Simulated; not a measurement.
# Rh3BGd, PBE: a self-consistent calculation at fixed positions

Program: an electronic-structure code (development build), plane waves with its own PAW datasets. The cell is a known structure type with other elements put in, then strained and with its atoms displaced. It was generated, and needn't be a real material.

## Input

Lengths are in Å, energies in eV and positions fractional. Keys for the starting density, mixing and convergence are left out.

```yaml
crystal:
  lattice:
    - [4.263134, 0.05667, -0.022574]
    - [0.05667, 4.325604, 0.083851]
    - [-0.022574, 0.083851, 4.324398]
  atoms:
    - { symbol: Rh, position: [0.984587, 0.468231, 0.501389] }
    - { symbol: Rh, position: [0.502136, 0.980273, 0.49341] }
    - { symbol: Rh, position: [0.496083, 0.485733, 0.014439] }
    - { symbol: B, position: [0.501568, 0.488194, 0.487126] }
    - { symbol: Gd, position: [0.009425, 0.984382, 0.999028] }
kpoints:
  mp_grid: { grid: [4, 4, 4], shift: [0.5, 0.5, 0.0] }
magnetization:
  spin_polarized: false
scf:
  occupations: { method: fermi_dirac }
  lower_state_search: "off"
hamiltonian:
  pseudopotentials: { kind: paw }
  xc: pbe
basis:
  ecutwfc: 420
```

## Result

- Free energy: -28692.7727 eV per cell, -5738.5545 eV per atom (its zero depends on the PAW datasets)
- Energy extrapolated to zero smearing: -28692.2689 eV per cell
- Valence electrons: 72
- k-points at the start of the run: 32
- Spin: not polarised

Electrons near each atom are the smooth valence density's integral over a sphere (radii in Å: Rh 1.40, B 1.15, Gd 1.40). The spheres may overlap, only waves up to 11 Å⁻¹ are summed, and the values aren't ionic charges.

| Atom | Electrons |
|---|---|
| Rh 1 | 16.32 |
| Rh 2 | 16.29 |
| Rh 3 | 16.30 |
| B 4 | 3.21 |
| Gd 5 | 15.86 |

Long-wave Fourier components of the smooth valence density, as its integral over the cell times exp(-iG·r), in electrons:

| h k l | d, Å | Re | Im |
|---|---|---|---|
| 0 1 0 | 4.322 | -1.87 | -1.04 |
| 0 0 1 | 4.322 | -2.08 | -1.76 |
| 1 0 0 | 4.262 | -2.10 | 0.38 |
| 0 1 1 | 3.117 | 1.06 | 1.65 |
| 1 1 0 | 3.076 | 1.63 | -2.68 |
| 1 0 -1 | 3.052 | 1.23 | -3.85 |
| 1 0 1 | 3.018 | 1.15 | -0.39 |
| 0 1 -1 | 2.998 | 1.02 | 0.33 |
| 1 -1 0 | 2.995 | 1.09 | 0.11 |
| 1 1 1 | 2.530 | 34.6 | 4.41 |
| 1 -1 -1 | 2.503 | 34.4 | -3.43 |
| 1 1 -1 | 2.483 | 33.7 | 5.44 |
| 1 -1 1 | 2.422 | 33.1 | -4.41 |
| 0 2 0 | 2.161 | 29.2 | 7.57 |

This state isn't known to be the ground state.
